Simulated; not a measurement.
# OCu, r2SCAN0: a self-consistent calculation at fixed positions

Program: an electronic-structure code (development build), plane waves with its own PAW datasets. The cell is a known structure type with other elements put in, at an estimated volume. It was generated, and needn't be a real material.

## Input

Lengths are in Å, energies in eV and positions fractional. Keys for the starting density, mixing and convergence are left out.

```yaml
crystal:
  lattice:
    - [0.0, 2.221913, 2.221913]
    - [2.221913, 0.0, 2.221913]
    - [2.221913, 2.221913, 0.0]
  atoms:
    - { symbol: O, position: [0.5, 0.5, 0.5] }
    - { symbol: Cu, position: [0.0, 0.0, 0.0], spin: 1.0 }
kpoints:
  mp_grid: { grid: [7, 7, 7], shift: [0, 0, 0] }
magnetization:
  spin_polarized: true
scf:
  occupations: { method: fermi_dirac, width: 0.0176 }
hamiltonian:
  pseudopotentials: { kind: paw }
  xc: r2scan0
basis:
  ecutwfc: 500
```

## Result

- Free energy: -7195.5862 eV per cell, -3597.7931 eV per atom (its zero depends on the PAW datasets)
- Energy extrapolated to zero smearing: -7195.5862 eV per cell
- Valence electrons: 25
- k-points at the start of the run: 20
- Spin: collinear
- Total spin moment of the cell: about 1.0 μB

Electrons near each atom are the smooth valence density's integral over a sphere (radii in Å: O 0.95, Cu 1.40). The spheres may overlap, only waves up to 11 Å⁻¹ are summed, and the values aren't ionic charges. The spin moments are the program's own, from other spheres that don't overlap.

| Atom | Electrons | Spin moment, μB |
|---|---|---|
| O 1 | 5.65 | 0.17 |
| Cu 2 | 18.27 | 0.84 |

Long-wave Fourier components of the smooth valence density, as its integral over the cell times exp(-iG·r), in electrons:

| h k l | d, Å | Re | Im |
|---|---|---|---|
| 0 0 1 | 2.566 | 9.34 | 0.00 |
| 0 1 0 | 2.566 | 9.34 | 0.00 |
| 1 0 0 | 2.566 | 9.34 | 0.00 |
| 1 1 1 | 2.566 | 9.34 | 0.00 |
| 0 1 1 | 2.222 | 15.7 | 0.00 |
| 1 0 1 | 2.222 | 15.7 | 0.00 |
| 1 1 0 | 2.222 | 15.8 | 0.00 |
| 0 1 -1 | 1.571 | 11.1 | 0.00 |
| 1 0 -1 | 1.571 | 11.1 | 0.00 |
| 1 1 2 | 1.571 | 11.0 | 0.00 |
| 1 -1 0 | 1.571 | 11.0 | 0.00 |
| 1 2 1 | 1.571 | 11.1 | 0.00 |
| 2 1 1 | 1.571 | 11.1 | 0.00 |
| 0 1 2 | 1.340 | 6.13 | 0.00 |

This state isn't known to be the ground state.
